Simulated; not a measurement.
# TlCl, PBE: a self-consistent calculation at fixed positions

Program: an electronic-structure code (development build), plane waves with its own PAW datasets. The cell is a known structure type with other elements put in, at an estimated volume. It was generated, and needn't be a real material.

## Input

Lengths are in Å, energies in eV and positions fractional. Keys for the starting density, mixing and convergence are left out.

```yaml
crystal:
  lattice:
    - [3.846386, 0.0, 0.0]
    - [0.0, 3.846386, 0.0]
    - [0.0, 0.0, 3.846386]
  atoms:
    - { symbol: Tl, position: [0.0, 0.0, 0.0] }
    - { symbol: Cl, position: [0.5, 0.5, 0.5] }
kpoints:
  mp_grid: { grid: [5, 5, 5], shift: [0.5, 0.5, 0.5] }
magnetization:
  spin_polarized: false
scf:
  occupations: { method: methfessel_paxton, width: 0.1513 }
  lower_state_search: "off"
hamiltonian:
  pseudopotentials: { kind: paw }
  xc: pbe
basis:
  ecutwfc: 420
```

## Result

- Free energy: -12525.6027 eV per cell, -6262.8014 eV per atom (its zero depends on the PAW datasets)
- Energy extrapolated to zero smearing: -12525.6027 eV per cell
- Valence electrons: 20
- k-points at the start of the run: 10
- Spin: not polarised

Electrons near each atom are the smooth valence density's integral over a sphere (radii in Å: Tl 1.40, Cl 1.28). The spheres may overlap, only waves up to 11 Å⁻¹ are summed, and the values aren't ionic charges.

| Atom | Electrons |
|---|---|
| Tl 1 | 11.12 |
| Cl 2 | 6.16 |

Long-wave Fourier components of the smooth valence density, as its integral over the cell times exp(-iG·r), in electrons:

| h k l | d, Å | Re | Im |
|---|---|---|---|
| 0 0 1 | 3.846 | 3.87 | 0.00 |
| 0 1 0 | 3.846 | 3.87 | 0.00 |
| 1 0 0 | 3.846 | 3.87 | 0.00 |
| 0 1 1 | 2.720 | 9.21 | 0.00 |
| 0 1 -1 | 2.720 | 9.21 | 0.00 |
| 1 0 1 | 2.720 | 9.21 | 0.00 |
| 1 0 -1 | 2.720 | 9.21 | 0.00 |
| 1 1 0 | 2.720 | 9.21 | 0.00 |
| 1 -1 0 | 2.720 | 9.21 | 0.00 |
| 1 1 1 | 2.221 | 2.79 | 0.00 |
| 1 1 -1 | 2.221 | 2.79 | 0.00 |
| 1 -1 1 | 2.221 | 2.79 | 0.00 |
| 1 -1 -1 | 2.221 | 2.79 | 0.00 |
| 0 0 2 | 1.923 | 4.72 | 0.00 |

This state isn't known to be the ground state.
